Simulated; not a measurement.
# Se6PdTa2, BLYP: a self-consistent calculation at fixed positions

Program: an electronic-structure code (development build), plane waves with its own PAW datasets. The cell is a known structure type with other elements put in, at an estimated volume. It was generated, and needn't be a real material.

## Input

Lengths are in Å, energies in eV and positions fractional. Keys for the starting density, mixing and convergence are left out.

```yaml
crystal:
  lattice:
    - [0.0, 3.419207, 0.0]
    - [6.158647, -1.709603, 0.0]
    - [-1.643372, 1.709603, -9.390435]
  atoms:
    - { symbol: Se, position: [0.01129, 0.78154, 0.75896] }
    - { symbol: Se, position: [0.98871, 0.21846, 0.24104] }
    - { symbol: Pd, position: [0.0, 0.0, 0.0] }
    - { symbol: Se, position: [0.78096, 0.68914, 0.12722] }
    - { symbol: Se, position: [0.21904, 0.31086, 0.87278] }
    - { symbol: Ta, position: [0.31514, 0.92395, 0.29367] }
    - { symbol: Ta, position: [0.68486, 0.07605, 0.70633] }
    - { symbol: Se, position: [0.34127, 0.22245, 0.53991] }
    - { symbol: Se, position: [0.65873, 0.77755, 0.46009] }
kpoints:
  mp_grid: { grid: [6, 3, 2], shift: [0.5, 0.0, 0.5] }
magnetization:
  spin_polarized: false
scf:
  occupations: { method: gaussian, width: 0.0604 }
  lower_state_search: "off"
hamiltonian:
  pseudopotentials: { kind: paw }
  xc: blyp
basis:
  ecutwfc: 420
```

## Result

- Free energy: -59786.3430 eV per cell, -6642.9270 eV per atom (its zero depends on the PAW datasets)
- Energy extrapolated to zero smearing: -59786.3430 eV per cell
- Valence electrons: 140
- k-points at the start of the run: 18
- Spin: not polarised

Electrons near each atom are the smooth valence density's integral over a sphere (radii in Å: Se 1.40, Pd 1.40, Ta 1.40). The spheres may overlap, only waves up to 11 Å⁻¹ are summed, and the values aren't ionic charges.

| Atom | Electrons |
|---|---|
| Se 1 | 15.17 |
| Se 2 | 15.17 |
| Pd 3 | 17.48 |
| Se 4 | 15.19 |
| Se 5 | 15.19 |
| Ta 6 | 11.29 |
| Ta 7 | 11.29 |
| Se 8 | 15.19 |
| Se 9 | 15.19 |

Long-wave Fourier components of the smooth valence density, as its integral over the cell times exp(-iG·r), in electrons:

| h k l | d, Å | Re | Im |
|---|---|---|---|
| 0 0 1 | 9.390 | 4.05 | 0.00 |
| 0 1 0 | 6.066 | 34.8 | 0.00 |
| 0 1 -1 | 5.550 | -8.19 | 0.00 |
| 0 1 1 | 4.737 | 5.66 | 0.00 |
| 0 0 2 | 4.695 | -5.16 | 0.00 |
| 0 1 -2 | 4.068 | -4.57 | 0.00 |
| 0 1 2 | 3.437 | 5.02 | 0.00 |
| 1 -1 1 | 3.268 | 21.5 | 0.00 |
| 1 0 0 | 3.268 | 21.5 | 0.00 |
| 1 0 1 | 3.216 | 40.0 | 0.00 |
| 1 -1 0 | 3.216 | 40.0 | 0.00 |
| 0 0 3 | 3.130 | -14.5 | 0.00 |
| 0 2 -1 | 3.044 | 24.5 | 0.00 |
| 0 2 0 | 3.033 | -37.3 | 0.00 |

This state isn't known to be the ground state.
